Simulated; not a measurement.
# Bi2Cl4Cu2S2, PBE: a self-consistent calculation at fixed positions

Program: an electronic-structure code (development build), plane waves with its own PAW datasets. The cell is strained, with displaced atoms. It was generated, and needn't be a real material.

## Input

Lengths are in Å, energies in eV and positions fractional. Keys for the starting density, mixing and convergence are left out.

```yaml
crystal:
  lattice:
    - [4.116834, -0.066999, 0.047185]
    - [2.166335, -6.531077, 0.145797]
    - [-0.102204, 0.164334, -8.620747]
  atoms:
    - { symbol: Bi, position: [0.297945, 0.384165, 0.74046] }
    - { symbol: Bi, position: [0.69954, 0.602675, 0.246071] }
    - { symbol: Cl, position: [0.35462, 0.293098, 0.431628] }
    - { symbol: Cl, position: [0.646832, 0.693878, 0.93478] }
    - { symbol: Cl, position: [0.649358, 0.715647, 0.558703] }
    - { symbol: Cl, position: [0.347006, 0.296596, 0.054108] }
    - { symbol: Cu, position: [0.96287, 0.993304, 0.500121] }
    - { symbol: Cu, position: [0.960994, 0.022642, 0.00414] }
    - { symbol: S, position: [0.985845, 0.103255, 0.756121] }
    - { symbol: S, position: [0.078076, 0.894696, 0.257409] }
kpoints:
  mp_grid: { grid: [5, 3, 2], shift: [0.5, 0.5, 0.0] }
magnetization:
  spin_polarized: false
scf:
  occupations: { method: fermi_dirac, width: 0.035 }
  lower_state_search: "off"
hamiltonian:
  pseudopotentials: { kind: paw }
  xc: pbe
basis:
  ecutwfc: 420
```

## Result

- Free energy: -44171.0145 eV per cell, -4417.1015 eV per atom (its zero depends on the PAW datasets)
- Energy extrapolated to zero smearing: -44171.0145 eV per cell
- Valence electrons: 108
- k-points at the start of the run: 16
- Spin: not polarised

Electrons near each atom are the smooth valence density's integral over a sphere (radii in Å: Bi 1.40, Cl 1.28, Cu 1.40, S 1.32). The spheres may overlap, only waves up to 11 Å⁻¹ are summed, and the values aren't ionic charges.

| Atom | Electrons |
|---|---|
| Bi 1 | 12.55 |
| Bi 2 | 12.53 |
| Cl 3 | 6.18 |
| Cl 4 | 6.17 |
| Cl 5 | 6.18 |
| Cl 6 | 6.19 |
| Cu 7 | 18.48 |
| Cu 8 | 18.35 |
| S 9 | 5.35 |
| S 10 | 5.34 |

Long-wave Fourier components of the smooth valence density, as its integral over the cell times exp(-iG·r), in electrons:

| h k l | d, Å | Re | Im |
|---|---|---|---|
| 0 0 1 | 8.614 | -0.41 | -0.42 |
| 0 1 0 | 6.492 | 17.1 | -2.52 |
| 0 1 -1 | 5.280 | -12.8 | -3.37 |
| 0 1 1 | 5.094 | 11.2 | -3.01 |
| 0 0 2 | 4.307 | 18.6 | -0.98 |
| 1 1 0 | 3.959 | 19.7 | 4.25 |
| 1 0 0 | 3.886 | 21.0 | 6.08 |
| 0 1 -2 | 3.652 | 36.8 | -1.33 |
| 1 1 -1 | 3.643 | 10.5 | -2.06 |
| 1 0 -1 | 3.556 | -10.3 | 0.59 |
| 1 1 1 | 3.553 | -8.40 | -5.34 |
| 1 0 1 | 3.529 | 10.4 | 0.78 |
| 0 1 2 | 3.529 | 36.0 | -0.82 |
| 0 2 0 | 3.246 | 21.2 | -2.66 |

This state isn't known to be the ground state.
